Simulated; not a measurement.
# TlAlCl4, r2SCAN with spin-orbit coupling: a self-consistent calculation at fixed positions

Program: an electronic-structure code (development build), plane waves with its own PAW datasets. The cell is a known structure type with other elements put in, at an estimated volume. It was generated, and needn't be a real material.

## Input

Lengths are in Å, energies in eV and positions fractional. Keys for the starting density, mixing and convergence are left out.

```yaml
crystal:
  lattice:
    - [4.345315, 0.0, 0.0]
    - [0.0, 4.345315, 0.0]
    - [0.0, 0.0, 7.667495]
  atoms:
    - { symbol: Tl, position: [0.0, 0.0, 0.0] }
    - { symbol: Al, position: [0.5, 0.5, 0.5] }
    - { symbol: Cl, position: [0.5, 0.0, 0.5] }
    - { symbol: Cl, position: [0.0, 0.5, 0.5] }
    - { symbol: Cl, position: [0.5, 0.5, 0.215] }
    - { symbol: Cl, position: [0.5, 0.5, 0.785] }
kpoints:
  mp_grid: { grid: [4, 4, 3], shift: [0.0, 0.0, 0.0] }
magnetization:
  noncollinear: true
  spin_orbit: true
scf:
  occupations: { method: fermi_dirac }
hamiltonian:
  pseudopotentials: { kind: paw_fr }
  xc: r2scan
basis:
  ecutwfc: 500
```

## Result

- Free energy: -16306.3072 eV per cell, -2717.7179 eV per atom (its zero depends on the PAW datasets)
- Energy extrapolated to zero smearing: -16306.3072 eV per cell
- Valence electrons: 44
- k-points at the start of the run: 12
- Spin: spinor wavefunctions, with every site's spin moment under 0.01 μB

Electrons near each atom are the smooth valence density's integral over a sphere (radii in Å: Tl 1.40, Al 1.40, Cl 1.28). The spheres may overlap, only waves up to 11 Å⁻¹ are summed, and the values aren't ionic charges.

| Atom | Electrons |
|---|---|
| Tl 1 | 11.07 |
| Al 2 | 3.18 |
| Cl 3 | 6.48 |
| Cl 4 | 6.48 |
| Cl 5 | 6.31 |
| Cl 6 | 6.31 |

Long-wave Fourier components of the smooth valence density, as its integral over the cell times exp(-iG·r), in electrons:

| h k l | d, Å | Re | Im |
|---|---|---|---|
| 0 0 1 | 7.668 | -0.66 | 0.00 |
| 0 1 0 | 4.345 | -2.14 | 0.00 |
| 1 0 0 | 4.345 | -2.14 | 0.00 |
| 0 0 2 | 3.834 | 10.2 | 0.00 |
| 0 1 1 | 3.780 | 7.27 | 0.00 |
| 0 1 -1 | 3.780 | 7.27 | 0.00 |
| 1 0 1 | 3.780 | 7.27 | 0.00 |
| 1 0 -1 | 3.780 | 7.27 | 0.00 |
| 1 1 0 | 3.073 | 7.47 | 0.00 |
| 1 -1 0 | 3.073 | 7.47 | 0.00 |
| 0 1 2 | 2.875 | 12.4 | 0.00 |
| 0 1 -2 | 2.875 | 12.4 | 0.00 |
| 1 0 2 | 2.875 | 12.4 | 0.00 |
| 1 0 -2 | 2.875 | 12.4 | 0.00 |

This state isn't known to be the ground state.
